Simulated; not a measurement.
# Ni4Y2, r2SCAN: a self-consistent calculation at fixed positions

Program: an electronic-structure code (development build), plane waves with its own PAW datasets. The cell is disordered. It was generated, and needn't be a real material.

## Input

Lengths are in Å, energies in eV and positions fractional. Keys for the starting density, mixing and convergence are left out.

```yaml
crystal:
  lattice:
    - [5.365009, -1.375039, 0.171244]
    - [0.717632, 4.670031, -0.204757]
    - [0.979405, -0.413647, 4.116343]
  atoms:
    - { symbol: Ni, position: [0.621894, 0.185087, 0.142446] }
    - { symbol: Ni, position: [0.965866, 0.484476, 0.185215] }
    - { symbol: Ni, position: [0.997022, 0.024314, 0.355929] }
    - { symbol: Ni, position: [0.22227, 0.618836, 0.521748] }
    - { symbol: "Y", position: [0.300655, 0.147818, 0.763506] }
    - { symbol: "Y", position: [0.660467, 0.685141, 0.767441] }
kpoints:
  mp_grid: { grid: [4, 4, 5], shift: [0.0, 0.5, 0.5] }
magnetization:
  spin_polarized: false
scf:
  occupations: { method: fermi_dirac }
  lower_state_search: "off"
hamiltonian:
  pseudopotentials: { kind: paw }
  xc: r2scan
basis:
  ecutwfc: 500
```

## Result

- Free energy: -31099.6349 eV per cell, -5183.2725 eV per atom (its zero depends on the PAW datasets)
- Energy extrapolated to zero smearing: -31099.5570 eV per cell
- Valence electrons: 94
- k-points at the start of the run: 40
- Spin: not polarised

Electrons near each atom are the smooth valence density's integral over a sphere (radii in Å: Ni 1.38, Y 1.40). The spheres may overlap, only waves up to 11 Å⁻¹ are summed, and the values aren't ionic charges.

| Atom | Electrons |
|---|---|
| Ni 1 | 17.63 |
| Ni 2 | 17.74 |
| Ni 3 | 17.61 |
| Ni 4 | 17.64 |
| Y 5 | 9.13 |
| Y 6 | 8.94 |

Long-wave Fourier components of the smooth valence density, as its integral over the cell times exp(-iG·r), in electrons:

| h k l | d, Å | Re | Im |
|---|---|---|---|
| 1 0 0 | 5.309 | 16.4 | -1.90 |
| 0 1 0 | 4.691 | -3.89 | -6.89 |
| 0 0 1 | 4.072 | -7.67 | -22.1 |
| 1 0 1 | 3.757 | 0.63 | 0.38 |
| 1 -1 0 | 3.652 | -15.6 | -0.26 |
| 1 1 0 | 3.393 | 4.44 | 12.5 |
| 0 1 -1 | 3.203 | 14.6 | -13.9 |
| 1 -1 1 | 3.130 | -11.5 | 4.72 |
| 0 1 1 | 2.962 | -14.7 | -18.7 |
| 1 0 -1 | 2.878 | -24.3 | 38.7 |
| 1 1 1 | 2.768 | -9.44 | -12.7 |
| 2 0 0 | 2.655 | 7.26 | -12.7 |
| 2 0 1 | 2.562 | 5.54 | -29.7 |
| 1 1 -1 | 2.470 | -23.9 | 3.48 |

This state isn't known to be the ground state.
